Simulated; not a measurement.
# Mo3Ge6, r2SCAN: a self-consistent calculation at fixed positions

Program: an electronic-structure code (development build), plane waves with its own PAW datasets. The cell is a known structure type with other elements put in, at an estimated volume. It was generated, and needn't be a real material.

## Input

Lengths are in Å, energies in eV and positions fractional. Keys for the starting density, mixing and convergence are left out.

```yaml
crystal:
  lattice:
    - [2.438034, 4.222796, 0.0]
    - [-2.438034, 4.222796, 0.0]
    - [0.0, 0.0, 7.523583]
  atoms:
    - { symbol: Mo, position: [0.5, 0.5, 0.5] }
    - { symbol: Mo, position: [0.5, 0.0, 0.83333] }
    - { symbol: Mo, position: [0.0, 0.5, 0.16667] }
    - { symbol: Ge, position: [0.167, 0.167, 0.5] }
    - { symbol: Ge, position: [0.833, 0.334, 0.83333] }
    - { symbol: Ge, position: [0.666, 0.167, 0.16667] }
    - { symbol: Ge, position: [0.833, 0.833, 0.5] }
    - { symbol: Ge, position: [0.167, 0.666, 0.83333] }
    - { symbol: Ge, position: [0.334, 0.833, 0.16667] }
kpoints:
  mp_grid: { grid: [4, 4, 3], shift: [0.0, 0.0, 0.5] }
magnetization:
  spin_polarized: false
scf:
  occupations: { method: gaussian, width: 0.1109 }
  lower_state_search: "off"
hamiltonian:
  pseudopotentials: { kind: paw }
  xc: r2scan
basis:
  ecutwfc: 500
```

## Result

- Free energy: -40719.0117 eV per cell, -4524.3346 eV per atom (its zero depends on the PAW datasets)
- Energy extrapolated to zero smearing: -40719.0030 eV per cell
- Valence electrons: 126
- k-points at the start of the run: 8
- Spin: not polarised

Electrons near each atom are the smooth valence density's integral over a sphere (radii in Å: Mo 1.40, Ge 1.40). The spheres may overlap, only waves up to 11 Å⁻¹ are summed, and the values aren't ionic charges.

| Atom | Electrons |
|---|---|
| Mo 1 | 12.41 |
| Mo 2 | 12.41 |
| Mo 3 | 12.41 |
| Ge 4 | 12.93 |
| Ge 5 | 12.93 |
| Ge 6 | 12.93 |
| Ge 7 | 12.93 |
| Ge 8 | 12.93 |
| Ge 9 | 12.93 |

Long-wave Fourier components of the smooth valence density, as the integral over the cell of the density times exp(-iG·r), in electrons:

| h k l | d, Å | Re | Im |
|---|---|---|---|
| 0 1 0 | 4.223 | 1.03 | 0.00 |
| 1 0 0 | 4.223 | 1.03 | 0.00 |
| 1 1 0 | 4.223 | 1.03 | 0.00 |
| 0 1 1 | 3.682 | -1.46 | -2.54 |
| 0 1 -1 | 3.682 | -1.46 | 2.54 |
| 1 0 1 | 3.682 | -1.46 | 2.54 |
| 1 0 -1 | 3.682 | -1.46 | -2.54 |
| 1 1 1 | 3.682 | 2.93 | 0.00 |
| 1 1 -1 | 3.682 | 2.93 | 0.00 |
| 0 1 2 | 2.809 | 2.13 | -3.69 |
| 0 1 -2 | 2.809 | 2.13 | 3.69 |
| 1 0 2 | 2.809 | 2.13 | 3.69 |
| 1 0 -2 | 2.809 | 2.13 | -3.69 |
| 1 1 2 | 2.809 | -4.27 | 0.00 |

This state isn't known to be the ground state.
